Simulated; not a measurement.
# ScHg2O8K3, a composed functional: a self-consistent calculation at fixed positions

Program: an electronic-structure code (development build), plane waves with its own PAW datasets. The cell is a known structure type with other elements put in, at an estimated volume, with no exact symmetry. It was generated, and needn't be a real material.

## Input

Lengths are in Å, energies in eV and positions fractional. Keys for the starting density, mixing and convergence are left out.

```yaml
crystal:
  lattice:
    - [6.09738808, 0.10693869, 0.21574301]
    - [-2.95608236, 5.00496489, -0.04381585]
    - [0.27977927, 0.09591906, 7.95714884]
  atoms:
    - { symbol: Sc, position: [0.006572, 0.001754, 0.506327] }
    - { symbol: Hg, position: [0.670424, 0.336442, 0.754673] }
    - { symbol: Hg, position: [0.332737, 0.671366, 0.25845] }
    - { symbol: O, position: [0.658177, 0.325566, 0.974269] }
    - { symbol: O, position: [0.336059, 0.662795, 0.034889] }
    - { symbol: O, position: [0.354307, 0.175615, 0.664369] }
    - { symbol: O, position: [0.83184, 0.178355, 0.658897] }
    - { symbol: O, position: [0.8271, 0.652601, 0.655471] }
    - { symbol: O, position: [0.171251, 0.333335, 0.336771] }
    - { symbol: O, position: [0.167389, 0.813684, 0.324599] }
    - { symbol: O, position: [0.655806, 0.827552, 0.332214] }
    - { symbol: K, position: [0.664703, 0.328649, 0.307781] }
    - { symbol: K, position: [0.327842, 0.668923, 0.688331] }
    - { symbol: K, position: [0.012632, 0.010336, 0.005469] }
kpoints:
  mp_grid: { grid: [4, 4, 3], shift: [0.5, 0.5, 0.5] }
magnetization:
  spin_polarized: false
scf:
  occupations: { method: fermi_dirac }
  lower_state_search: "off"
hamiltonian:
  pseudopotentials: { kind: paw }
  xc:
    exchange: { pbe: { weight: 1.0, kappa: 0.583, mu: 0.1379 } }
    correlation: { pbe: { weight: 1.0, beta: 0.0751 } }
basis:
  ecutwfc: 420
```

## Result

- Free energy: -38447.5755 eV per cell, -2746.2554 eV per atom (its zero depends on the PAW datasets)
- Energy extrapolated to zero smearing: -38447.3492 eV per cell
- Valence electrons: 126
- k-points at the start of the run: 24
- Spin: not polarised

Electrons near each atom are the smooth valence density's integral over a sphere (radii in Å: Sc 1.40, Hg 1.40, O 0.95, K 1.40). The spheres may overlap, only waves up to 11 Å⁻¹ are summed, and the values aren't ionic charges.

| Atom | Electrons |
|---|---|
| Sc 1 | 9.65 |
| Hg 2 | 20.48 |
| Hg 3 | 20.71 |
| O 4 | 5.68 |
| O 5 | 5.63 |
| O 6 | 5.63 |
| O 7 | 5.74 |
| O 8 | 5.76 |
| O 9 | 5.71 |
| O 10 | 5.92 |
| O 11 | 5.63 |
| K 12 | 7.84 |
| K 13 | 7.83 |
| K 14 | 7.78 |

Long-wave Fourier components of the smooth valence density, as its integral over the cell times exp(-iG·r), in electrons:

| h k l | d, Å | Re | Im |
|---|---|---|---|
| 0 0 1 | 7.941 | -14.7 | -0.76 |
| 1 0 0 | 5.294 | -9.15 | -0.76 |
| 1 -1 0 | 5.135 | -10.1 | -0.78 |
| 0 1 0 | 5.055 | -9.12 | -0.69 |
| 1 0 1 | 4.561 | -33.6 | 0.69 |
| 1 -1 1 | 4.408 | 20.6 | -0.83 |
| 0 1 1 | 4.309 | 21.0 | -2.00 |
| 1 0 -1 | 4.264 | 19.5 | 0.10 |
| 1 -1 -1 | 4.222 | -32.0 | -1.17 |
| 0 1 -1 | 4.221 | -32.1 | -0.63 |
| 0 0 2 | 3.970 | -29.7 | -0.30 |
| 1 0 2 | 3.293 | 21.5 | -1.87 |
| 1 -1 2 | 3.215 | 24.4 | -0.84 |
| 0 1 2 | 3.158 | 23.2 | -2.68 |

This state isn't known to be the ground state.
